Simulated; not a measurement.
# HoBi, PBE: a self-consistent calculation at fixed positions

Program: an electronic-structure code (development build), plane waves with its own PAW datasets. The cell is a crystal's, with a point defect. It was generated, and needn't be a real material.

## Input

Lengths are in Å, energies in eV and positions fractional. Keys for the starting density, mixing and convergence are left out.

```yaml
crystal:
  lattice:
    - [4.089676, -0.053119, 0.001313]
    - [-0.053119, 4.011857, 0.017216]
    - [0.001313, 0.017216, 4.056911]
  atoms:
    - { symbol: Ho, position: [0.961917, 0.042538, 0.968982] }
    - { symbol: Bi, position: [0.471119, 0.512717, 0.493215] }
kpoints:
  mp_grid: { grid: [5, 5, 5], shift: [0.0, 0.0, 0.0] }
magnetization:
  spin_polarized: false
scf:
  occupations: { method: fermi_dirac }
  lower_state_search: "off"
hamiltonian:
  pseudopotentials: { kind: paw }
  xc: pbe
basis:
  ecutwfc: 420
```

## Result

- Free energy: -23715.0531 eV per cell, -11857.5265 eV per atom (its zero depends on the PAW datasets)
- Energy extrapolated to zero smearing: -23714.7004 eV per cell
- Valence electrons: 36
- k-points at the start of the run: 63
- Spin: not polarised

Electrons near each atom are the smooth valence density's integral over a sphere (radii in Å: Ho 1.40, Bi 1.40). The spheres may overlap, only waves up to 11 Å⁻¹ are summed, and the values aren't ionic charges.

| Atom | Electrons |
|---|---|
| Ho 1 | 18.85 |
| Bi 2 | 12.89 |

Long-wave Fourier components of the smooth valence density, as its integral over the cell times exp(-iG·r), in electrons:

| h k l | d, Å | Re | Im |
|---|---|---|---|
| 1 0 0 | 4.089 | 5.38 | 1.94 |
| 0 0 1 | 4.057 | 5.37 | 2.68 |
| 0 1 0 | 4.011 | 5.13 | -3.41 |
| 1 -1 0 | 2.901 | 19.0 | 8.43 |
| 1 0 1 | 2.881 | 19.3 | 7.25 |
| 1 0 -1 | 2.879 | 20.7 | 1.62 |
| 0 1 1 | 2.864 | 20.6 | -1.23 |
| 0 1 -1 | 2.840 | 19.1 | -6.76 |
| 1 1 0 | 2.826 | 20.4 | 0.38 |
| 1 -1 -1 | 2.366 | 5.24 | 2.24 |
| 1 -1 1 | 2.354 | 3.24 | 5.60 |
| 1 1 1 | 2.326 | 5.54 | 1.06 |
| 1 1 -1 | 2.312 | 5.37 | -2.78 |
| 2 0 0 | 2.044 | 12.8 | 6.08 |

This state isn't known to be the ground state.
